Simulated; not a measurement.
# Sm2Cl4, PBE +U: a self-consistent calculation at fixed positions

Program: an electronic-structure code (development build), plane waves with its own PAW datasets. The cell is a known structure type with other elements put in, at an estimated volume. It was generated, and needn't be a real material.

## Input

Lengths are in Å, energies in eV and positions fractional. Keys for the starting density, mixing and convergence are left out.

```yaml
crystal:
  lattice:
    - [3.52040809, 3.52040809, 0.0]
    - [-3.52040809, 3.52040809, 0.0]
    - [0.0, 0.0, 7.04081617]
  atoms:
    - { symbol: Sm, position: [0.0, 0.0, 0.0], spin: 6.0 }
    - { symbol: Sm, position: [0.5, 0.5, 0.5], spin: 6.0 }
    - { symbol: Cl, position: [0.5, 0.0, 0.25] }
    - { symbol: Cl, position: [0.0, 0.5, 0.75] }
    - { symbol: Cl, position: [0.5, 0.0, 0.75] }
    - { symbol: Cl, position: [0.0, 0.5, 0.25] }
kpoints:
  mp_grid: { grid: [4, 4, 3], shift: [0.5, 0.5, 0.0] }
magnetization:
  spin_polarized: true
scf:
  occupations: { method: fermi_dirac, width: 0.0157 }
hamiltonian:
  pseudopotentials: { kind: paw }
  xc: pbe
  hubbard:
    projectors: all-electron-ortho-atomic
    sites: [{ species: Sm, l: f, u_eff: 5.16 }]
basis:
  ecutwfc: 420
```

## Result

- Free energy: -20820.7892 eV per cell, -3470.1315 eV per atom (its zero depends on the PAW datasets)
- Energy extrapolated to zero smearing: -20820.7892 eV per cell
- Valence electrons: 60
- k-points at the start of the run: 6
- Spin: collinear
- Total spin moment of the cell: about 12.0 μB

Electrons near each atom are the smooth valence density's integral over a sphere (radii in Å: Sm 1.40, Cl 1.28). The spheres may overlap, only waves up to 11 Å⁻¹ are summed, and the values aren't ionic charges. The spin moments are the program's own, from other spheres that don't overlap.

| Atom | Electrons | Spin moment, μB |
|---|---|---|
| Sm 1 | 13.73 | 5.90 |
| Sm 2 | 13.73 | 5.90 |
| Cl 3 | 6.25 | -0.01 |
| Cl 4 | 6.25 | -0.01 |
| Cl 5 | 6.25 | -0.01 |
| Cl 6 | 6.25 | -0.01 |

Long-wave Fourier components of the smooth valence density, as the integral over the cell of the density times exp(-iG·r), in electrons:

| h k l | d, Å | Re | Im |
|---|---|---|---|
| 1 0 1 | 4.065 | 22.2 | 0.00 |
| 1 0 -1 | 4.065 | 22.2 | 0.00 |
| 0 1 1 | 4.065 | 22.2 | 0.00 |
| 0 1 -1 | 4.065 | 22.2 | 0.00 |
| 1 -1 0 | 3.520 | 2.90 | 0.00 |
| 1 1 0 | 3.520 | 2.90 | 0.00 |
| 0 0 2 | 3.520 | 2.90 | 0.00 |
| 0 2 0 | 2.489 | 24.9 | 0.00 |
| 2 0 0 | 2.489 | 24.9 | 0.00 |
| 1 -1 2 | 2.489 | 24.9 | 0.00 |
| 1 -1 -2 | 2.489 | 24.9 | 0.00 |
| 1 1 2 | 2.489 | 24.9 | 0.00 |
| 1 1 -2 | 2.489 | 24.9 | 0.00 |
| 2 1 1 | 2.123 | 11.8 | 0.00 |

This state isn't known to be the ground state. An open f shell has many self-consistent states, and a run often ends in a higher one.
